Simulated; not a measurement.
# Pd4Cl8, a composed functional: a self-consistent calculation at fixed positions

Program: an electronic-structure code (development build), plane waves with its own PAW datasets. The cell is a slab in vacuum. It was generated, and needn't be a real material.

## Input

Lengths are in Å, energies in eV and positions fractional. Keys for the starting density, mixing and convergence are left out.

```yaml
crystal:
  lattice:
    - [3.331266, 0.0, 0.0]
    - [0.07745, -4.011749, 0.0]
    - [0.0, 0.0, 33.91223]
  atoms:
    - { symbol: Pd, position: [0.470164, 0.981023, 0.082932] }
    - { symbol: Pd, position: [0.450144, 0.961807, 0.40279] }
    - { symbol: Pd, position: [0.977142, 0.492308, 0.243729] }
    - { symbol: Pd, position: [0.924289, 0.463507, 0.568249] }
    - { symbol: Cl, position: [0.978575, 0.15417, 0.120227] }
    - { symbol: Cl, position: [0.946282, 0.133544, 0.449796] }
    - { symbol: Cl, position: [0.428524, 0.335531, 0.283034] }
    - { symbol: Cl, position: [0.36888, 0.298029, 0.607862] }
    - { symbol: Cl, position: [0.467014, 0.688027, 0.199382] }
    - { symbol: Cl, position: [0.413032, 0.671088, 0.524126] }
    - { symbol: Cl, position: [0.982003, 0.807697, 0.03513] }
    - { symbol: Cl, position: [0.983356, 0.778238, 0.361738] }
kpoints:
  mp_grid: { grid: [5, 5, 1], shift: [0.5, 0.0, 0.0] }
magnetization:
  spin_polarized: false
scf:
  occupations: { method: fermi_dirac, width: 0.0412 }
  lower_state_search: "off"
hamiltonian:
  pseudopotentials: { kind: paw }
  xc: { exchange: pbe, correlation: pbe }
basis:
  ecutwfc: 420
```

## Result

- Free energy: -36531.8887 eV per cell, -3044.3241 eV per atom (its zero depends on the PAW datasets)
- Energy extrapolated to zero smearing: -36531.8887 eV per cell
- Valence electrons: 128
- k-points at the start of the run: 13
- Spin: not polarised

Electrons near each atom are the smooth valence density's integral over a sphere (radii in Å: Pd 1.40, Cl 1.28). The spheres may overlap, only waves up to 11 Å⁻¹ are summed, and the values aren't ionic charges.

| Atom | Electrons |
|---|---|
| Pd 1 | 17.45 |
| Pd 2 | 17.32 |
| Pd 3 | 17.50 |
| Pd 4 | 17.47 |
| Cl 5 | 6.38 |
| Cl 6 | 6.17 |
| Cl 7 | 6.40 |
| Cl 8 | 6.38 |
| Cl 9 | 6.21 |
| Cl 10 | 6.20 |
| Cl 11 | 6.16 |
| Cl 12 | 6.28 |

Long-wave Fourier components of the smooth valence density, as its integral over the cell times exp(-iG·r), in electrons:

| h k l | d, Å | Re | Im |
|---|---|---|---|
| 0 0 1 | 33.912 | -25.5 | -51.4 |
| 0 0 2 | 16.956 | 16.2 | -22.4 |
| 0 0 3 | 11.304 | -4.05 | -0.09 |
| 0 0 4 | 8.478 | -7.67 | -24.5 |
| 0 0 5 | 6.782 | 16.7 | -14.6 |
| 0 0 6 | 5.652 | -56.2 | -19.6 |
| 0 0 7 | 4.845 | 3.27 | 29.9 |
| 0 0 8 | 4.239 | -0.95 | 5.83 |
| 0 1 0 | 4.012 | 0.34 | 2.76 |
| 0 1 1 | 3.984 | 22.2 | -2.41 |
| 0 1 -1 | 3.984 | 9.39 | 12.1 |
| 0 1 2 | 3.904 | 14.0 | 17.0 |
| 0 1 -2 | 3.904 | 28.6 | -9.51 |
| 0 1 3 | 3.781 | 18.9 | -60.2 |

This state isn't known to be the ground state.
